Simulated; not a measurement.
# Ru2Sb4, PBE +U: a self-consistent calculation at fixed positions

Program: an electronic-structure code (development build), plane waves with its own PAW datasets. The cell is a known structure type with other elements put in, at an estimated volume. It was generated, and needn't be a real material.

## Input

Lengths are in Å, energies in eV and positions fractional. Keys for the starting density, mixing and convergence are left out.

```yaml
crystal:
  lattice:
    - [5.860085, 0.0, 0.0]
    - [0.0, 6.747189, 0.0]
    - [0.0, 0.0, 3.287873]
  atoms:
    - { symbol: Ru, position: [0.0, 0.0, 0.0], spin: 2, spin_axis: [1.0, 0.0, 0.0] }
    - { symbol: Ru, position: [0.5, 0.5, 0.5], spin: 2, spin_axis: [-0.5, 0.86602, 0.0] }
    - { symbol: Sb, position: [0.1617, 0.3727, 0.0] }
    - { symbol: Sb, position: [0.8383, 0.6273, 0.0] }
    - { symbol: Sb, position: [0.6617, 0.1273, 0.5] }
    - { symbol: Sb, position: [0.3383, 0.8727, 0.5] }
kpoints:
  mp_grid: { grid: [3, 3, 6], shift: [0.0, 0.5, 0.5] }
magnetization:
  noncollinear: true
  spin_orbit: false
scf:
  occupations: { method: fermi_dirac }
hamiltonian:
  pseudopotentials: { kind: paw }
  xc: pbe
  hubbard:
    projectors: all-electron-ortho-atomic
    sites: [{ species: Ru, l: d, u_eff: 3.16 }]
basis:
  ecutwfc: 420
```

## Result

- Free energy: -37690.4654 eV per cell, -6281.7442 eV per atom (its zero depends on the PAW datasets)
- Energy extrapolated to zero smearing: -37690.4516 eV per cell
- Valence electrons: 92
- k-points at the start of the run: 15
- Spin: spinor wavefunctions, with every site's spin moment under 0.01 μB

Electrons near each atom are the smooth valence density's integral over a sphere (radii in Å: Ru 1.40, Sb 1.40). The spheres may overlap, only waves up to 11 Å⁻¹ are summed, and the values aren't ionic charges.

| Atom | Electrons |
|---|---|
| Ru 1 | 15.22 |
| Ru 2 | 15.22 |
| Sb 3 | 13.26 |
| Sb 4 | 13.26 |
| Sb 5 | 13.26 |
| Sb 6 | 13.26 |

Eigenvalues of the Hubbard occupation matrices (spin and orbital together):

- Ru 1 4d: 0.58 0.58 0.68 0.68 0.72 0.72 0.92 0.92 0.93 0.93
- Ru 2 4d: 0.58 0.58 0.68 0.68 0.72 0.72 0.92 0.92 0.93 0.93

Long-wave Fourier components of the smooth valence density, as its integral over the cell times exp(-iG·r), in electrons:

| h k l | d, Å | Re | Im |
|---|---|---|---|
| 1 1 0 | 4.424 | 8.53 | 0.00 |
| 1 -1 0 | 4.424 | 8.53 | 0.00 |
| 0 2 0 | 3.374 | 20.2 | 0.00 |
| 0 1 1 | 2.956 | -5.25 | 0.00 |
| 0 1 -1 | 2.956 | -5.25 | 0.00 |
| 2 0 0 | 2.930 | 3.47 | 0.00 |
| 1 2 0 | 2.924 | 29.3 | 0.00 |
| 1 -2 0 | 2.924 | -29.3 | 0.00 |
| 1 0 1 | 2.867 | 36.7 | 0.00 |
| 1 0 -1 | 2.867 | 36.7 | 0.00 |
| 2 1 0 | 2.688 | -20.7 | 0.00 |
| 2 -1 0 | 2.688 | 20.7 | 0.00 |
| 1 1 1 | 2.639 | -19.3 | 0.00 |
| 1 1 -1 | 2.639 | -19.3 | 0.00 |

This state isn't known to be the ground state.
